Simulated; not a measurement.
# Mo2Bi2O8, PBE: a self-consistent calculation at fixed positions

Program: an electronic-structure code (development build), plane waves with its own PAW datasets. The cell is a known structure type with other elements put in, then strained and with its atoms displaced. It was generated, and needn't be a real material.

## Input

Lengths are in Å, energies in eV and positions fractional. Keys for the starting density, mixing and convergence are left out.

```yaml
crystal:
  lattice:
    - [5.223878, 0.007823, 0.093015]
    - [0.009555, 6.237811, -0.015404]
    - [0.067378, -0.013188, 5.278997]
  atoms:
    - { symbol: Mo, position: [0.002039, 0.842711, 0.177381] }
    - { symbol: Mo, position: [0.006633, 0.206717, 0.789782] }
    - { symbol: Bi, position: [0.478696, 0.711548, 0.739042] }
    - { symbol: Bi, position: [0.523355, 0.302485, 0.270544] }
    - { symbol: O, position: [0.257736, 0.647405, 0.386754] }
    - { symbol: O, position: [0.729085, 0.612847, 0.089055] }
    - { symbol: O, position: [0.776861, 0.389384, 0.603826] }
    - { symbol: O, position: [0.254735, 0.378144, 0.908875] }
    - { symbol: O, position: [0.774681, 0.902508, 0.585197] }
    - { symbol: O, position: [0.204907, 0.926887, 0.944113] }
    - { symbol: O, position: [0.188949, 0.117061, 0.43819] }
    - { symbol: O, position: [0.80291, 0.112025, 0.083807] }
kpoints:
  mp_grid: { grid: [4, 3, 4], shift: [0.5, 0.5, 0.0] }
magnetization:
  spin_polarized: false
scf:
  occupations: { method: fermi_dirac }
  lower_state_search: "off"
hamiltonian:
  pseudopotentials: { kind: paw }
  xc: pbe
basis:
  ecutwfc: 420
```

## Result

- Free energy: -39239.9432 eV per cell, -3269.9953 eV per atom (its zero depends on the PAW datasets)
- Energy extrapolated to zero smearing: -39239.8275 eV per cell
- Valence electrons: 106
- k-points at the start of the run: 24
- Spin: not polarised

Electrons near each atom are the smooth valence density's integral over a sphere (radii in Å: Mo 1.40, Bi 1.40, O 0.95). The spheres may overlap, only waves up to 11 Å⁻¹ are summed, and the values aren't ionic charges.

| Atom | Electrons |
|---|---|
| Mo 1 | 13.18 |
| Mo 2 | 13.13 |
| Bi 3 | 12.76 |
| Bi 4 | 12.70 |
| O 5 | 5.56 |
| O 6 | 5.57 |
| O 7 | 5.62 |
| O 8 | 5.69 |
| O 9 | 5.58 |
| O 10 | 5.91 |
| O 11 | 5.58 |
| O 12 | 5.79 |

Long-wave Fourier components of the smooth valence density, as its integral over the cell times exp(-iG·r), in electrons:

| h k l | d, Å | Re | Im |
|---|---|---|---|
| 0 1 0 | 6.238 | 4.60 | -2.13 |
| 0 0 1 | 5.277 | 5.86 | 0.46 |
| 1 0 0 | 5.222 | 5.09 | -0.25 |
| 0 1 -1 | 4.039 | 2.91 | 2.42 |
| 0 1 1 | 4.019 | 3.11 | -0.32 |
| 1 1 0 | 4.010 | 20.1 | -5.22 |
| 1 -1 0 | 3.998 | 16.0 | 2.55 |
| 1 0 1 | 3.770 | 8.84 | 0.19 |
| 1 0 -1 | 3.656 | 5.54 | -1.45 |
| 1 -1 1 | 3.228 | -23.6 | -3.20 |
| 1 1 1 | 3.224 | 29.4 | -5.20 |
| 1 1 -1 | 3.162 | -25.1 | 6.40 |
| 1 -1 -1 | 3.147 | 32.3 | -0.58 |
| 0 2 0 | 3.119 | -17.5 | 3.29 |

This state isn't known to be the ground state.
